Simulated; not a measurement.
# K2Au2S2, PBE: a self-consistent calculation at fixed positions

Program: an electronic-structure code (development build), plane waves with its own PAW datasets. The cell is strained, with displaced atoms. It was generated, and needn't be a real material.

## Input

Lengths are in Å, energies in eV and positions fractional. Keys for the starting density, mixing and convergence are left out.

```yaml
crystal:
  lattice:
    - [3.045704, 3.95527, -0.062154]
    - [3.142818, -4.033257, 0.039495]
    - [0.023435, 0.084426, -6.560111]
  atoms:
    - { symbol: K, position: [0.381174, 0.577103, 0.732794] }
    - { symbol: K, position: [0.619515, 0.393548, 0.236969] }
    - { symbol: Au, position: [0.017997, 0.00629, 0.042564] }
    - { symbol: Au, position: [0.037571, 0.043277, 0.501755] }
    - { symbol: S, position: [0.837158, 0.252849, 0.762125] }
    - { symbol: S, position: [0.184544, 0.785333, 0.267143] }
kpoints:
  mp_grid: { grid: [4, 4, 3], shift: [0.5, 0.5, 0.0] }
magnetization:
  spin_polarized: false
scf:
  occupations: { method: gaussian, width: 0.0585 }
  lower_state_search: "off"
hamiltonian:
  pseudopotentials: { kind: paw }
  xc: pbe
basis:
  ecutwfc: 420
```

## Result

- Free energy: -31182.2400 eV per cell, -5197.0400 eV per atom (its zero depends on the PAW datasets)
- Energy extrapolated to zero smearing: -31182.2400 eV per cell
- Valence electrons: 68
- k-points at the start of the run: 24
- Spin: not polarised

Electrons near each atom are the smooth valence density's integral over a sphere (radii in Å: K 1.40, Au 1.40, S 1.32). The spheres may overlap, only waves up to 11 Å⁻¹ are summed, and the values aren't ionic charges.

| Atom | Electrons |
|---|---|
| K 1 | 7.87 |
| K 2 | 7.84 |
| Au 3 | 17.97 |
| Au 4 | 18.01 |
| S 5 | 5.37 |
| S 6 | 5.67 |

Long-wave Fourier components of the smooth valence density, as the integral over the cell of the density times exp(-iG·r), in electrons:

| h k l | d, Å | Re | Im |
|---|---|---|---|
| 0 0 1 | 6.558 | -0.96 | -4.27 |
| 0 1 0 | 4.951 | 20.3 | -6.08 |
| 1 0 0 | 4.833 | 24.7 | -5.65 |
| 1 -1 0 | 3.992 | 25.0 | -1.16 |
| 0 1 -1 | 3.970 | -0.59 | 7.12 |
| 0 1 1 | 3.933 | 0.77 | -3.13 |
| 1 0 1 | 3.931 | 1.23 | 0.08 |
| 1 0 -1 | 3.851 | -1.45 | 6.25 |
| 1 -1 1 | 3.450 | -15.2 | -4.60 |
| 1 -1 -1 | 3.372 | 13.7 | 0.37 |
| 0 0 2 | 3.279 | 6.58 | -7.64 |
| 1 1 0 | 3.094 | 37.2 | -7.68 |
| 1 1 1 | 2.806 | 0.30 | 0.18 |
| 1 1 -1 | 2.790 | 1.05 | 6.61 |

This state isn't known to be the ground state.
